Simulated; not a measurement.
# O4Cu2Sr2DyI2, r2SCAN: a self-consistent calculation at fixed positions

Program: an electronic-structure code (development build), plane waves with its own PAW datasets. The cell is a stack of two films. It was generated, and needn't be a real material.

## Input

Lengths are in Å, energies in eV and positions fractional. Keys for the starting density, mixing and convergence are left out.

```yaml
crystal:
  lattice:
    - [3.917846, 0.013193, -0.048833]
    - [0.012662, 3.702683, -0.060491]
    - [-0.194309, -0.250789, 16.110713]
  atoms:
    - { symbol: O, position: [0.628889, 0.355027, 0.447379] }
    - { symbol: O, position: [0.17939, 0.342857, 0.320923] }
    - { symbol: O, position: [0.607044, 0.33885, 0.204452] }
    - { symbol: O, position: [0.133246, 0.875414, 0.059557] }
    - { symbol: Cu, position: [0.629259, 0.390493, 0.323822] }
    - { symbol: Cu, position: [0.125104, 0.319825, 0.459332] }
    - { symbol: Sr, position: [0.659057, 0.361678, 0.047321] }
    - { symbol: Sr, position: [0.128132, 0.80013, 0.203164] }
    - { symbol: Dy, position: [0.338721, 0.687038, 0.757727] }
    - { symbol: I, position: [0.812762, 0.139826, 0.878796] }
    - { symbol: I, position: [0.764757, 0.165412, 0.629475] }
kpoints:
  mp_grid: { grid: [5, 5, 2], shift: [0.0, 0.0, 0.5] }
magnetization:
  spin_polarized: false
scf:
  occupations: { method: fermi_dirac }
  lower_state_search: standard
hamiltonian:
  pseudopotentials: { kind: paw }
  xc: r2scan
basis:
  ecutwfc: 500
```

## Result

- Free energy: -48322.0123 eV per cell, -4392.9102 eV per atom (its zero depends on the PAW datasets)
- Energy extrapolated to zero smearing: -48321.7709 eV per cell
- Valence electrons: 136
- k-points at the start of the run: 25
- Spin: not polarised

Electrons near each atom are the smooth valence density's integral over a sphere (radii in Å: O 0.95, Cu 1.40, Sr 1.40, Dy 1.40, I 1.40). The spheres may overlap, only waves up to 11 Å⁻¹ are summed, and the values aren't ionic charges.

| Atom | Electrons |
|---|---|
| O 1 | 5.58 |
| O 2 | 5.65 |
| O 3 | 5.65 |
| O 4 | 5.61 |
| Cu 5 | 19.14 |
| Cu 6 | 18.41 |
| Sr 7 | 8.08 |
| Sr 8 | 8.14 |
| Dy 9 | 17.82 |
| I 10 | 15.22 |
| I 11 | 15.12 |

Long-wave Fourier components of the smooth valence density, as its integral over the cell times exp(-iG·r), in electrons:

| h k l | d, Å | Re | Im |
|---|---|---|---|
| 0 0 1 | 16.101 | -14.0 | -5.79 |
| 0 0 2 | 8.050 | -13.1 | 16.4 |
| 0 0 3 | 5.367 | 3.09 | -11.6 |
| 0 0 4 | 4.025 | 1.37 | -2.45 |
| 1 0 0 | 3.917 | -2.56 | 10.3 |
| 1 0 -1 | 3.827 | -0.31 | 2.33 |
| 1 0 1 | 3.785 | -1.73 | 6.05 |
| 0 1 0 | 3.701 | -17.4 | -37.9 |
| 0 1 -1 | 3.632 | 32.4 | 3.62 |
| 0 1 1 | 3.582 | 0.77 | 44.4 |
| 1 0 -2 | 3.556 | 20.4 | 4.52 |
| 1 0 2 | 3.489 | 18.6 | 1.20 |
| 0 1 -2 | 3.404 | -11.8 | -5.20 |
| 0 1 2 | 3.323 | 24.6 | -35.5 |

This state isn't known to be the ground state.
